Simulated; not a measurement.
# O4Yb2H2, a composed functional: a self-consistent calculation at fixed positions

Program: an electronic-structure code (development build), plane waves with its own PAW datasets. The cell is strained, with displaced atoms. It was generated, and needn't be a real material. It carries a charge of -1 e.

## Input

Lengths are in Å, energies in eV and positions fractional. Keys for the starting density, mixing and convergence are left out.

```yaml
crystal:
  lattice:
    - [5.990799, -0.026301, 0.068775]
    - [-0.01604, 3.767708, 0.014985]
    - [-1.393126, 0.023192, 4.013391]
  atoms:
    - { symbol: O, position: [0.572704, 0.751816, 0.776104] }
    - { symbol: O, position: [0.426116, 0.24844, 0.246186] }
    - { symbol: Yb, position: [0.194656, 0.751598, 0.339787] }
    - { symbol: Yb, position: [0.811944, 0.245704, 0.683218] }
    - { symbol: O, position: [0.053153, 0.755947, 0.772305] }
    - { symbol: O, position: [0.940759, 0.241679, 0.2222] }
    - { symbol: H, position: [0.582677, 0.752161, 0.975324] }
    - { symbol: H, position: [0.41655, 0.240553, 0.007427] }
kpoints:
  mp_grid: { grid: [3, 5, 5], shift: [0.0, 0.5, 0.0] }
magnetization:
  spin_polarized: false
scf:
  occupations: { method: methfessel_paxton, width: 0.039 }
  lower_state_search: "off"
hamiltonian:
  pseudopotentials: { kind: paw }
  xc:
    exchange: { pbe: { weight: 1.0, kappa: 0.886, mu: 0.1402 } }
    correlation: pbe
total_charge: -1
basis:
  ecutwfc: 420
```

## Result

- Free energy: -29647.3685 eV per cell, -3705.9211 eV per atom (its zero depends on the PAW datasets)
- Energy extrapolated to zero smearing: -29647.3671 eV per cell
- Valence electrons: 75
- k-points at the start of the run: 38
- Spin: not polarised

Electrons near each atom are the smooth valence density's integral over a sphere (radii in Å: O 0.95, Yb 1.40, H 0.66). The spheres may overlap, only waves up to 11 Å⁻¹ are summed, and the values aren't ionic charges.

| Atom | Electrons |
|---|---|
| O 1 | 6.01 |
| O 2 | 5.83 |
| Yb 3 | 22.24 |
| Yb 4 | 22.28 |
| O 5 | 5.71 |
| O 6 | 5.71 |
| H 7 | 1.51 |
| H 8 | 0.99 |

Long-wave Fourier components of the smooth valence density, as the integral over the cell of the density times exp(-iG·r), in electrons:

| h k l | d, Å | Re | Im |
|---|---|---|---|
| 1 0 0 | 5.682 | 14.5 | -0.14 |
| 0 0 1 | 4.029 | -13.9 | 1.34 |
| 1 0 -1 | 3.926 | 25.1 | 1.61 |
| 0 1 0 | 3.768 | 1.30 | 0.04 |
| 1 -1 0 | 3.148 | -29.7 | 0.93 |
| 1 1 0 | 3.132 | 30.6 | -0.35 |
| 1 0 1 | 2.884 | -33.1 | 3.35 |
| 2 0 0 | 2.841 | -11.1 | 1.24 |
| 2 0 -1 | 2.772 | 19.0 | 0.27 |
| 0 1 1 | 2.763 | 10.0 | -1.33 |
| 0 1 -1 | 2.740 | -10.3 | -1.72 |
| 1 -1 -1 | 2.735 | 24.1 | 1.64 |
| 1 1 -1 | 2.702 | -23.2 | -1.86 |
| 1 1 1 | 2.293 | -4.22 | -0.42 |

This state isn't known to be the ground state.
